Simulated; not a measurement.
# Am2P2, r2SCAN: a self-consistent calculation at fixed positions

Program: an electronic-structure code (development build), plane waves with its own PAW datasets. The cell is a known structure type with other elements put in, at an estimated volume. It was generated, and needn't be a real material.

## Input

Lengths are in Å, energies in eV and positions fractional. Keys for the starting density, mixing and convergence are left out.

```yaml
crystal:
  lattice:
    - [5.79337199, 2.896686, 2.896686]
    - [2.896686, 5.79337199, 2.896686]
    - [2.896686, 2.896686, 5.79337199]
  atoms:
    - { symbol: Am, position: [0.0, 0.0, 0.0], spin: 6.0 }
    - { symbol: Am, position: [0.5, 0.5, 0.5], spin: 6.0 }
    - { symbol: P, position: [0.25, 0.25, 0.25] }
    - { symbol: P, position: [0.75, 0.75, 0.75] }
kpoints:
  mp_grid: { grid: [5, 5, 5], shift: [0.5, 0.5, 0.5] }
magnetization:
  spin_polarized: true
scf:
  occupations: { method: fermi_dirac }
hamiltonian:
  pseudopotentials: { kind: paw }
  xc: r2scan
basis:
  ecutwfc: 500
```

## Result

- Free energy: -32765.9144 eV per cell, -8191.4786 eV per atom (its zero depends on the PAW datasets)
- Energy extrapolated to zero smearing: -32765.8226 eV per cell
- Valence electrons: 44
- k-points at the start of the run: 19
- Spin: collinear
- Total spin moment of the cell: about 12.0 μB

Electrons near each atom are the smooth valence density's integral over a sphere (radii in Å: Am 1.40, P 1.39). The spheres may overlap, only waves up to 11 Å⁻¹ are summed, and the values aren't ionic charges. The spin moments are the program's own, from other spheres that don't overlap.

| Atom | Electrons | Spin moment, μB |
|---|---|---|
| Am 1 | 14.34 | 5.95 |
| Am 2 | 14.34 | 5.95 |
| P 3 | 4.63 | -0.30 |
| P 4 | 4.63 | -0.30 |

Long-wave Fourier components of the smooth valence density, as the integral over the cell of the density times exp(-iG·r), in electrons:

| h k l | d, Å | Re | Im |
|---|---|---|---|
| 2 2 2 | 3.345 | 14.7 | 0.00 |
| 0 1 1 | 3.345 | 14.7 | 0.00 |
| 1 1 0 | 3.345 | 14.7 | 0.00 |
| 1 0 1 | 3.345 | 14.7 | 0.00 |
| 1 1 2 | 2.897 | 20.0 | 0.00 |
| 1 2 1 | 2.897 | 20.0 | 0.00 |
| 2 1 1 | 2.897 | 20.0 | 0.00 |
| 2 3 3 | 2.048 | 10.5 | 0.00 |
| 3 2 3 | 2.048 | 10.5 | 0.00 |
| 3 3 2 | 2.048 | 10.5 | 0.00 |
| 1 0 -1 | 2.048 | 10.5 | 0.00 |
| 1 -1 0 | 2.048 | 10.5 | 0.00 |
| 0 1 -1 | 2.048 | 10.5 | 0.00 |
| 3 3 4 | 1.747 | 6.96 | 0.00 |

This state isn't known to be the ground state. An open f shell has many self-consistent states, and a run often ends in a higher one.
